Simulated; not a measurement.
# Pb2Dy2Au2, r2SCAN: a self-consistent calculation at fixed positions

Program: an electronic-structure code (development build), plane waves with its own PAW datasets. The cell is a slab in vacuum. It was generated, and needn't be a real material.

## Input

Lengths are in Å, energies in eV and positions fractional. Keys for the starting density, mixing and convergence are left out.

```yaml
crystal:
  lattice:
    - [4.707719, 0.0, 0.0]
    - [2.3532, 4.113221, 0.0]
    - [0.0, 0.0, 23.06111114]
  atoms:
    - { symbol: Pb, position: [0.158108, 0.062591, 0.36858588] }
    - { symbol: Pb, position: [0.461794, 0.444738, 0.54881853] }
    - { symbol: Dy, position: [0.80299, 0.742822, 0.45662644] }
    - { symbol: Dy, position: [0.087541, 0.128408, 0.63141412] }
    - { symbol: Au, position: [0.417097, 0.428005, 0.41535444] }
    - { symbol: Au, position: [0.728315, 0.739575, 0.59408169] }
kpoints:
  mp_grid: { grid: [5, 5, 1], shift: [0.0, 0.5, 0.0] }
magnetization:
  spin_polarized: false
scf:
  occupations: { method: fermi_dirac }
hamiltonian:
  pseudopotentials: { kind: paw }
  xc: r2scan
efield:
  axis: 3
  dipole_correction: true
basis:
  ecutwfc: 500
```

## Result

- Free energy: -71396.7810 eV per cell, -11899.4635 eV per atom (its zero depends on the PAW datasets)
- Energy extrapolated to zero smearing: -71396.4157 eV per cell
- Valence electrons: 106
- k-points at the start of the run: 13
- Spin: not polarised

Electrons near each atom are the smooth valence density's integral over a sphere (radii in Å: Pb 1.40, Dy 1.40, Au 1.40). The spheres may overlap, only waves up to 11 Å⁻¹ are summed, and the values aren't ionic charges.

| Atom | Electrons |
|---|---|
| Pb 1 | 12.03 |
| Pb 2 | 12.22 |
| Dy 3 | 17.85 |
| Dy 4 | 17.88 |
| Au 5 | 18.00 |
| Au 6 | 18.11 |

Long-wave Fourier components of the smooth valence density, as the integral over the cell of the density times exp(-iG·r), in electrons:

| h k l | d, Å | Re | Im |
|---|---|---|---|
| 0 0 1 | 23.061 | -86.9 | 4.15 |
| 0 0 2 | 11.531 | 40.6 | -4.56 |
| 0 0 3 | 7.687 | 8.13 | -0.02 |
| 0 0 4 | 5.765 | -37.2 | 7.57 |
| 0 0 5 | 4.612 | 39.7 | -14.1 |
| 0 1 0 | 4.113 | -4.61 | 5.43 |
| 1 0 0 | 4.086 | -1.08 | 3.18 |
| 1 1 0 | 4.086 | -7.51 | -5.35 |
| 0 1 1 | 4.049 | 7.20 | -3.45 |
| 0 1 -1 | 4.049 | 9.39 | -12.6 |
| 1 0 1 | 4.024 | -2.92 | 0.20 |
| 1 0 -1 | 4.024 | 11.8 | -12.9 |
| 1 1 1 | 4.023 | 18.5 | -5.51 |
| 1 1 -1 | 4.023 | -3.36 | 3.96 |

This state isn't known to be the ground state. Spin polarisation was switched off, and a magnetic state may lie much lower.
